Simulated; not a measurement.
# Rh4P8, a composed functional: a self-consistent calculation at fixed positions

Program: an electronic-structure code (development build), plane waves with its own PAW datasets. The cell is a known structure type with other elements put in, at an estimated volume. It was generated, and needn't be a real material.

## Input

Lengths are in Å, energies in eV and positions fractional. Keys for the starting density, mixing and convergence are left out.

```yaml
crystal:
  lattice:
    - [5.53733, 0.0, 0.0]
    - [0.0, 5.53733, 0.0]
    - [0.0, 0.0, 5.53733]
  atoms:
    - { symbol: Rh, position: [0.0, 0.0, 0.0] }
    - { symbol: Rh, position: [0.5, 0.0, 0.5] }
    - { symbol: Rh, position: [0.5, 0.5, 0.0] }
    - { symbol: Rh, position: [0.0, 0.5, 0.5] }
    - { symbol: P, position: [0.394, 0.394, 0.394] }
    - { symbol: P, position: [0.106, 0.606, 0.894] }
    - { symbol: P, position: [0.894, 0.106, 0.606] }
    - { symbol: P, position: [0.606, 0.894, 0.106] }
    - { symbol: P, position: [0.606, 0.606, 0.606] }
    - { symbol: P, position: [0.894, 0.394, 0.106] }
    - { symbol: P, position: [0.106, 0.894, 0.394] }
    - { symbol: P, position: [0.394, 0.106, 0.894] }
kpoints:
  mp_grid: { grid: [3, 3, 3], shift: [0.0, 0.0, 0.0] }
magnetization:
  spin_polarized: false
scf:
  occupations: { method: methfessel_paxton, width: 0.2768 }
  lower_state_search: "off"
hamiltonian:
  pseudopotentials: { kind: paw }
  xc: { exchange: r2scan, correlation: pbe }
basis:
  ecutwfc: 500
```

## Result

- Free energy: -31738.4729 eV per cell, -2644.8727 eV per atom (its zero depends on the PAW datasets)
- Energy extrapolated to zero smearing: -31738.4668 eV per cell
- Valence electrons: 108
- k-points at the start of the run: 4
- Spin: not polarised

Electrons near each atom are the smooth valence density's integral over a sphere (radii in Å: Rh 1.40, P 1.39). The spheres may overlap, only waves up to 11 Å⁻¹ are summed, and the values aren't ionic charges.

| Atom | Electrons |
|---|---|
| Rh 1 | 16.92 |
| Rh 2 | 16.92 |
| Rh 3 | 16.92 |
| Rh 4 | 16.92 |
| P 5 | 5.19 |
| P 6 | 5.19 |
| P 7 | 5.19 |
| P 8 | 5.19 |
| P 9 | 5.19 |
| P 10 | 5.19 |
| P 11 | 5.19 |
| P 12 | 5.19 |

Long-wave Fourier components of the smooth valence density, as the integral over the cell of the density times exp(-iG·r), in electrons:

| h k l | d, Å | Re | Im |
|---|---|---|---|
| 1 1 1 | 3.197 | 37.3 | 0.00 |
| 1 1 -1 | 3.197 | 37.3 | 0.00 |
| 1 -1 1 | 3.197 | 37.3 | 0.00 |
| 1 -1 -1 | 3.197 | 37.3 | 0.00 |
| 0 0 2 | 2.769 | 42.8 | 0.00 |
| 0 2 0 | 2.769 | 42.8 | 0.00 |
| 2 0 0 | 2.769 | 42.8 | 0.00 |
| 0 2 1 | 2.476 | 4.90 | 0.00 |
| 0 2 -1 | 2.476 | -4.90 | 0.00 |
| 1 0 2 | 2.476 | 4.90 | 0.00 |
| 1 0 -2 | 2.476 | -4.90 | 0.00 |
| 2 1 0 | 2.476 | 4.90 | 0.00 |
| 2 -1 0 | 2.476 | -4.90 | 0.00 |
| 1 1 2 | 2.261 | -2.63 | 0.00 |

This state isn't known to be the ground state.
